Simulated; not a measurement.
# Se2CrKS, a composed functional: a self-consistent calculation at fixed positions

Program: an electronic-structure code (development build), plane waves with its own PAW datasets. The cell is a crystal's, with a point defect. It was generated, and needn't be a real material.

## Input

Lengths are in Å, energies in eV and positions fractional. Keys for the starting density, mixing and convergence are left out.

```yaml
crystal:
  lattice:
    - [0.007006, 4.15356, 0.001778]
    - [3.612626, -2.070712, 0.007227]
    - [-1.218365, 2.071303, -8.086558]
  atoms:
    - { symbol: Se, position: [0.758993, 0.720249, 0.168072] }
    - { symbol: Se, position: [0.221869, 0.291965, 0.813531] }
    - { symbol: Cr, position: [0.452397, 0.985194, 0.005649], spin: 3.0 }
    - { symbol: K, position: [0.973811, 0.442884, 0.485603] }
    - { symbol: S, position: [0.444409, 0.064958, 0.251161] }
kpoints:
  mp_grid: { grid: [3, 3, 1], shift: [0, 0, 0] }
magnetization:
  spin_polarized: true
scf:
  occupations: { method: fermi_dirac }
hamiltonian:
  pseudopotentials: { kind: paw }
  xc:
    exchange: pbe
    correlation: pbe
    exx: { coeff: 0.207, omega: 0.116 }
basis:
  ecutwfc: 420
```

## Result

The hybrid ran on the mesh above. Its free energy and density were then corrected to a 5×5×3 mesh, by adding the change that a PBE run showed between the two meshes.

- Free energy: -16759.0670 eV per cell, -3351.8134 eV per atom (its zero depends on the PAW datasets)
- Valence electrons: 61
- k-points at the start of the run: 5
- Spin: collinear
- Total spin moment of the cell: about 2.8 μB

Electrons near each atom are the smooth valence density's integral over a sphere (radii in Å: Se 1.40, Cr 1.40, K 1.40, S 1.32). The spheres may overlap, only waves up to 11 Å⁻¹ are summed, and the values aren't ionic charges. The spin moments are the program's own, from other spheres that don't overlap.

| Atom | Electrons | Spin moment, μB |
|---|---|---|
| Se 1 | 15.12 | -0.17 |
| Se 2 | 14.90 | -0.25 |
| Cr 3 | 13.38 | 2.77 |
| K 4 | 7.85 | 0.00 |
| S 5 | 5.76 | -0.10 |

Long-wave Fourier components of the smooth valence density, as its integral over the cell times exp(-iG·r), in electrons:

| h k l | d, Å | Re | Im |
|---|---|---|---|
| 0 0 1 | 8.085 | 18.3 | -5.64 |
| 0 0 2 | 4.042 | -2.35 | -1.27 |
| 0 1 0 | 3.574 | 2.55 | -2.35 |
| 1 0 0 | 3.569 | -4.50 | -3.19 |
| 1 -1 1 | 3.558 | -3.97 | 0.69 |
| 0 1 -1 | 3.469 | -6.14 | 8.06 |
| 1 0 1 | 3.455 | 5.78 | 1.58 |
| 1 -1 0 | 3.447 | 4.35 | -1.06 |
| 1 0 -1 | 3.104 | -31.9 | -6.23 |
| 0 1 1 | 3.100 | 30.3 | 0.55 |
| 1 -1 2 | 3.095 | -30.8 | -3.28 |
| 0 1 -2 | 2.905 | -11.4 | 3.71 |
| 1 0 2 | 2.890 | 12.8 | 3.08 |
| 1 -1 -1 | 2.887 | 12.7 | -4.75 |

This state isn't known to be the ground state.
